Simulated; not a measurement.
# CaAl2Si2MgPb3, PBE: a self-consistent calculation at fixed positions

Program: an electronic-structure code (development build), plane waves with its own PAW datasets. The cell is a stack of two films. It was generated, and needn't be a real material.

## Input

Lengths are in Å, energies in eV and positions fractional. Keys for the starting density, mixing and convergence are left out.

```yaml
crystal:
  lattice:
    - [4.356954, 0.081697, -0.008865]
    - [0.12765, 6.991231, -0.147485]
    - [-0.015489, -0.164916, 7.732707]
  atoms:
    - { symbol: Ca, position: [0.341496, 0.537818, 0.241236] }
    - { symbol: Al, position: [0.863698, 0.177276, 0.38037] }
    - { symbol: Al, position: [0.811074, 0.929804, 0.098049] }
    - { symbol: Si, position: [0.896054, 0.807704, 0.398478] }
    - { symbol: Si, position: [0.891733, 0.275465, 0.092688] }
    - { symbol: Mg, position: [0.240458, 0.923459, 0.853749] }
    - { symbol: Pb, position: [0.7054, 0.123457, 0.643301] }
    - { symbol: Pb, position: [0.737538, 0.654947, 0.601775] }
    - { symbol: Pb, position: [0.250062, 0.381364, 0.860024] }
kpoints:
  mp_grid: { grid: [4, 3, 3], shift: [0.5, 0.0, 0.5] }
magnetization:
  spin_polarized: false
scf:
  occupations: { method: fermi_dirac }
  lower_state_search: "off"
hamiltonian:
  pseudopotentials: { kind: paw }
  xc: pbe
basis:
  ecutwfc: 420
```

## Result

- Free energy: -41800.0585 eV per cell, -4644.4509 eV per atom (its zero depends on the PAW datasets)
- Energy extrapolated to zero smearing: -41799.9801 eV per cell
- Valence electrons: 76
- k-points at the start of the run: 18
- Spin: not polarised

Electrons near each atom are the smooth valence density's integral over a sphere (radii in Å: Ca 1.40, Al 1.40, Si 1.40, Mg 1.40, Pb 1.40). The spheres may overlap, only waves up to 11 Å⁻¹ are summed, and the values aren't ionic charges.

| Atom | Electrons |
|---|---|
| Ca 1 | 8.45 |
| Al 2 | 2.49 |
| Al 3 | 2.05 |
| Si 4 | 3.88 |
| Si 5 | 3.41 |
| Mg 6 | 8.83 |
| Pb 7 | 12.30 |
| Pb 8 | 12.37 |
| Pb 9 | 12.09 |

Long-wave Fourier components of the smooth valence density, as its integral over the cell times exp(-iG·r), in electrons:

| h k l | d, Å | Re | Im |
|---|---|---|---|
| 0 0 1 | 7.728 | -3.40 | 18.6 |
| 0 1 0 | 6.983 | -3.80 | -1.70 |
| 0 1 -1 | 5.293 | -5.80 | -15.4 |
| 0 1 1 | 5.075 | 3.14 | 0.87 |
| 1 0 0 | 4.355 | -2.04 | 0.66 |
| 0 0 2 | 3.864 | -8.21 | -1.97 |
| 1 0 -1 | 3.799 | 4.48 | -22.6 |
| 1 0 1 | 3.789 | -0.23 | -24.3 |
| 1 1 0 | 3.758 | 1.08 | 7.85 |
| 1 -1 0 | 3.635 | 5.58 | 7.30 |
| 0 2 0 | 3.491 | 4.87 | -3.33 |
| 0 1 -2 | 3.443 | 1.53 | 2.04 |
| 1 1 -1 | 3.413 | -0.14 | 5.77 |
| 1 1 1 | 3.346 | 4.34 | -8.60 |

This state isn't known to be the ground state.
